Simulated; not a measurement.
# NiAl, PBE: a self-consistent calculation at fixed positions

Program: an electronic-structure code (development build), plane waves with its own PAW datasets. The cell is a known structure type with other elements put in, at an estimated volume. It was generated, and needn't be a real material.

## Input

Lengths are in Å, energies in eV and positions fractional. Keys for the starting density, mixing and convergence are left out.

```yaml
crystal:
  lattice:
    - [2.911116, 0.0, 0.0]
    - [0.0, 2.911116, 0.0]
    - [0.0, 0.0, 2.911116]
  atoms:
    - { symbol: Ni, position: [0.5, 0.5, 0.5] }
    - { symbol: Al, position: [0.0, 0.0, 0.0] }
kpoints:
  mp_grid: { grid: [6, 6, 6], shift: [0.5, 0.5, 0.5] }
magnetization:
  spin_polarized: false
scf:
  occupations: { method: fermi_dirac }
  lower_state_search: "off"
hamiltonian:
  pseudopotentials: { kind: paw }
  xc: pbe
basis:
  ecutwfc: 420
```

## Result

- Free energy: -6378.5475 eV per cell, -3189.2737 eV per atom (its zero depends on the PAW datasets)
- Energy extrapolated to zero smearing: -6378.5316 eV per cell
- Valence electrons: 21
- k-points at the start of the run: 10
- Spin: not polarised

Electrons near each atom are the smooth valence density's integral over a sphere (radii in Å: Ni 1.38, Al 1.40). The spheres may overlap, only waves up to 11 Å⁻¹ are summed, and the values aren't ionic charges.

| Atom | Electrons |
|---|---|
| Ni 1 | 17.80 |
| Al 2 | 2.42 |

Long-wave Fourier components of the smooth valence density, as its integral over the cell times exp(-iG·r), in electrons:

| h k l | d, Å | Re | Im |
|---|---|---|---|
| 0 0 1 | 2.911 | -13.0 | 0.00 |
| 0 1 0 | 2.911 | -13.0 | 0.00 |
| 1 0 0 | 2.911 | -13.0 | 0.00 |
| 0 1 1 | 2.058 | 10.6 | 0.00 |
| 0 1 -1 | 2.058 | 10.6 | 0.00 |
| 1 0 1 | 2.058 | 10.6 | 0.00 |
| 1 0 -1 | 2.058 | 10.6 | 0.00 |
| 1 1 0 | 2.058 | 10.6 | 0.00 |
| 1 -1 0 | 2.058 | 10.6 | 0.00 |
| 1 1 1 | 1.681 | -9.05 | 0.00 |
| 1 1 -1 | 1.681 | -9.05 | 0.00 |
| 1 -1 1 | 1.681 | -9.05 | 0.00 |
| 1 -1 -1 | 1.681 | -9.05 | 0.00 |
| 0 0 2 | 1.456 | 7.43 | 0.00 |

This state isn't known to be the ground state.
